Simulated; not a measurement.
# ErRh3B2, PBE: a self-consistent calculation at fixed positions

Program: an electronic-structure code (development build), plane waves with its own PAW datasets. The cell is strained, with displaced atoms. It was generated, and needn't be a real material.

## Input

Lengths are in Å, energies in eV and positions fractional. Keys for the starting density, mixing and convergence are left out.

```yaml
crystal:
  lattice:
    - [2.72606, 4.722752, 0.006407]
    - [2.748228, -4.735593, -0.000151]
    - [0.015715, -0.002241, -3.168865]
  atoms:
    - { symbol: Er, position: [0.004075, 0.997965, 0.988977], spin: 3.0 }
    - { symbol: Rh, position: [0.496681, 0.494719, 0.494552], spin: 1.0 }
    - { symbol: Rh, position: [0.504559, 0.004176, 0.508255], spin: 1.0 }
    - { symbol: Rh, position: [0.0134, 0.514907, 0.490737], spin: 1.0 }
    - { symbol: B, position: [0.349598, 0.675233, 0.982765] }
    - { symbol: B, position: [0.665146, 0.331124, 0.997595] }
kpoints:
  mp_grid: { grid: [4, 4, 6], shift: [0.0, 0.0, 0.5] }
magnetization:
  spin_polarized: true
scf:
  occupations: { method: fermi_dirac, width: 0.0156 }
hamiltonian:
  pseudopotentials: { kind: paw }
  xc: pbe
basis:
  ecutwfc: 420
```

## Result

- Free energy: -31611.6482 eV per cell, -5268.6080 eV per atom (its zero depends on the PAW datasets)
- Energy extrapolated to zero smearing: -31611.6447 eV per cell
- Valence electrons: 79
- k-points at the start of the run: 48
- Spin: collinear
- Total spin moment of the cell: about 2.6 μB

Electrons near each atom are the smooth valence density's integral over a sphere (radii in Å: Er 1.40, Rh 1.40, B 1.15). The spheres may overlap, only waves up to 11 Å⁻¹ are summed, and the values aren't ionic charges. The spin moments are the program's own, from other spheres that don't overlap.

| Atom | Electrons | Spin moment, μB |
|---|---|---|
| Er 1 | 19.92 | 2.61 |
| Rh 2 | 16.56 | 0.01 |
| Rh 3 | 16.57 | 0.00 |
| Rh 4 | 16.50 | 0.01 |
| B 5 | 2.93 | -0.01 |
| B 6 | 2.88 | -0.01 |

Long-wave Fourier components of the smooth valence density, as its integral over the cell times exp(-iG·r), in electrons:

| h k l | d, Å | Re | Im |
|---|---|---|---|
| 0 1 0 | 4.747 | 2.13 | 0.75 |
| 1 -1 0 | 4.729 | 2.01 | -0.91 |
| 1 0 0 | 4.728 | 1.70 | -1.42 |
| 0 0 1 | 3.169 | -15.6 | 0.78 |
| 1 -2 0 | 2.738 | 5.78 | 0.51 |
| 1 1 0 | 2.737 | 5.96 | 2.50 |
| 2 -1 0 | 2.727 | 5.79 | -0.68 |
| 0 1 1 | 2.641 | 21.6 | 2.09 |
| 1 0 1 | 2.635 | 21.5 | 0.55 |
| 1 -1 -1 | 2.634 | 21.6 | -0.87 |
| 1 -1 1 | 2.631 | 21.5 | 0.28 |
| 0 1 -1 | 2.631 | 21.6 | -2.37 |
| 1 0 -1 | 2.629 | 21.4 | 0.34 |
| 0 2 0 | 2.374 | 36.2 | -1.12 |

This state isn't known to be the ground state. An open f shell has many self-consistent states, and a run often ends in a higher one.
